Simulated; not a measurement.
# K2Ca2Cu2S6, r2SCAN: a self-consistent calculation at fixed positions

Program: an electronic-structure code (development build), plane waves with its own PAW datasets. The cell is a known structure type with other elements put in, then strained and with its atoms displaced. It was generated, and needn't be a real material.

## Input

Lengths are in Å, energies in eV and positions fractional. Keys for the starting density, mixing and convergence are left out.

```yaml
crystal:
  lattice:
    - [3.986371, 0.027466, -0.017299]
    - [1.945137, -6.701255, -0.104701]
    - [0.044828, -0.142277, -10.424574]
  atoms:
    - { symbol: K, position: [0.760674, 0.532184, 0.744834] }
    - { symbol: K, position: [0.259363, 0.491914, 0.261779] }
    - { symbol: Ca, position: [0.977247, 0.979962, 0.01693] }
    - { symbol: Ca, position: [0.991562, 0.986364, 0.494266] }
    - { symbol: Cu, position: [0.464489, 0.074018, 0.739581] }
    - { symbol: Cu, position: [0.512568, 0.938371, 0.238377] }
    - { symbol: S, position: [0.056557, 0.888414, 0.764726] }
    - { symbol: S, position: [0.987071, 0.131832, 0.217239] }
    - { symbol: S, position: [0.322073, 0.282929, 0.928649] }
    - { symbol: S, position: [0.669065, 0.73176, 0.44284] }
    - { symbol: S, position: [0.636988, 0.720851, 0.075785] }
    - { symbol: S, position: [0.368487, 0.2754, 0.524238] }
kpoints:
  mp_grid: { grid: [5, 3, 2], shift: [0.0, 0.0, 0.5] }
magnetization:
  spin_polarized: false
scf:
  occupations: { method: methfessel_paxton, width: 0.0304 }
  lower_state_search: "off"
hamiltonian:
  pseudopotentials: { kind: paw }
  xc: r2scan
basis:
  ecutwfc: 500
```

## Result

- Free energy: -25436.7935 eV per cell, -2119.7328 eV per atom (its zero depends on the PAW datasets)
- Energy extrapolated to zero smearing: -25436.7937 eV per cell
- Valence electrons: 112
- k-points at the start of the run: 15
- Spin: not polarised

Electrons near each atom are the smooth valence density's integral over a sphere (radii in Å: K 1.40, Ca 1.40, Cu 1.40, S 1.32). The spheres may overlap, only waves up to 11 Å⁻¹ are summed, and the values aren't ionic charges.

| Atom | Electrons |
|---|---|
| K 1 | 7.85 |
| K 2 | 7.87 |
| Ca 3 | 8.69 |
| Ca 4 | 8.53 |
| Cu 5 | 18.38 |
| Cu 6 | 18.63 |
| S 7 | 5.33 |
| S 8 | 5.43 |
| S 9 | 5.13 |
| S 10 | 5.26 |
| S 11 | 5.31 |
| S 12 | 5.18 |

Long-wave Fourier components of the smooth valence density, as its integral over the cell times exp(-iG·r), in electrons:

| h k l | d, Å | Re | Im |
|---|---|---|---|
| 0 0 1 | 10.421 | 0.11 | -2.50 |
| 0 1 0 | 6.713 | 38.1 | 1.30 |
| 0 1 1 | 5.717 | 14.3 | 0.02 |
| 0 1 -1 | 5.572 | -11.2 | 2.06 |
| 0 0 2 | 5.211 | -27.6 | -4.73 |
| 0 1 2 | 4.173 | -9.22 | -5.41 |
| 0 1 -2 | 4.061 | -11.3 | 7.17 |
| 1 0 0 | 3.836 | -19.1 | -1.92 |
| 1 1 0 | 3.806 | -23.3 | 0.76 |
| 1 0 1 | 3.601 | -0.04 | 0.93 |
| 1 0 -1 | 3.599 | 2.77 | -0.32 |
| 1 1 1 | 3.595 | -2.52 | -3.23 |
| 1 1 -1 | 3.557 | 4.47 | -0.12 |
| 0 0 3 | 3.474 | -5.03 | -4.89 |

This state isn't known to be the ground state.
